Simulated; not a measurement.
# MnF3Tl, r2SCAN +U: a self-consistent calculation at fixed positions

Program: an electronic-structure code (development build), plane waves with its own PAW datasets. The cell is a known structure type with other elements put in, at an estimated volume. It was generated, and needn't be a real material.

## Input

Lengths are in Å, energies in eV and positions fractional. Keys for the starting density, mixing and convergence are left out.

```yaml
crystal:
  lattice:
    - [4.27009803, 0.0, 0.0]
    - [0.0, 4.27009803, 0.0]
    - [0.0, 0.0, 4.27009803]
  atoms:
    - { symbol: Mn, position: [0.0, 0.0, 0.0], spin: 5.0 }
    - { symbol: F, position: [0.5, 0.0, 0.0] }
    - { symbol: F, position: [0.0, 0.5, 0.0] }
    - { symbol: F, position: [0.0, 0.0, 0.5] }
    - { symbol: Tl, position: [0.5, 0.5, 0.5] }
kpoints:
  mp_grid: { grid: [4, 4, 4], shift: [0.0, 0.0, 0.0] }
magnetization:
  spin_polarized: true
scf:
  occupations: { method: gaussian, width: 0.0955 }
hamiltonian:
  pseudopotentials: { kind: paw }
  xc: r2scan
  hubbard:
    projectors: all-electron-ortho-atomic
    sites: [{ species: Mn, l: d, u_eff: 6.34 }]
basis:
  ecutwfc: 500
```

## Result

- Free energy: -17795.2111 eV per cell, -3559.0422 eV per atom (its zero depends on the PAW datasets)
- Energy extrapolated to zero smearing: -17795.2111 eV per cell
- Valence electrons: 49
- k-points at the start of the run: 10
- Spin: collinear
- Total spin moment of the cell: about 5.0 μB

Electrons near each atom are the smooth valence density's integral over a sphere (radii in Å: Mn 1.40, F 0.96, Tl 1.40). The spheres may overlap, only waves up to 11 Å⁻¹ are summed, and the values aren't ionic charges. The spin moments are the program's own, from other spheres that don't overlap.

| Atom | Electrons | Spin moment, μB |
|---|---|---|
| Mn 1 | 13.98 | 4.33 |
| F 2 | 6.73 | 0.04 |
| F 3 | 6.73 | 0.04 |
| F 4 | 6.73 | 0.04 |
| Tl 5 | 11.10 | 0.00 |

Eigenvalues of the Hubbard occupation matrices (spin up; spin down):

- Mn 1 3d: 0.99 0.99 1.00 1.00 1.00; 0.02 0.02 0.02 0.05 0.05

Long-wave Fourier components of the smooth valence density, as its integral over the cell times exp(-iG·r), in electrons:

| h k l | d, Å | Re | Im |
|---|---|---|---|
| 0 0 1 | 4.270 | 9.15 | 0.00 |
| 0 1 0 | 4.270 | 9.15 | 0.00 |
| 1 0 0 | 4.270 | 9.15 | 0.00 |
| 0 1 1 | 3.019 | 11.7 | 0.00 |
| 0 1 -1 | 3.019 | 11.7 | 0.00 |
| 1 0 1 | 3.019 | 11.7 | 0.00 |
| 1 0 -1 | 3.019 | 11.7 | 0.00 |
| 1 1 0 | 3.019 | 11.7 | 0.00 |
| 1 -1 0 | 3.019 | 11.7 | 0.00 |
| 1 1 1 | 2.465 | -11.0 | 0.00 |
| 1 1 -1 | 2.465 | -11.0 | 0.00 |
| 1 -1 1 | 2.465 | -11.0 | 0.00 |
| 1 -1 -1 | 2.465 | -11.0 | 0.00 |
| 0 0 2 | 2.135 | 25.4 | 0.00 |

This state isn't known to be the ground state.
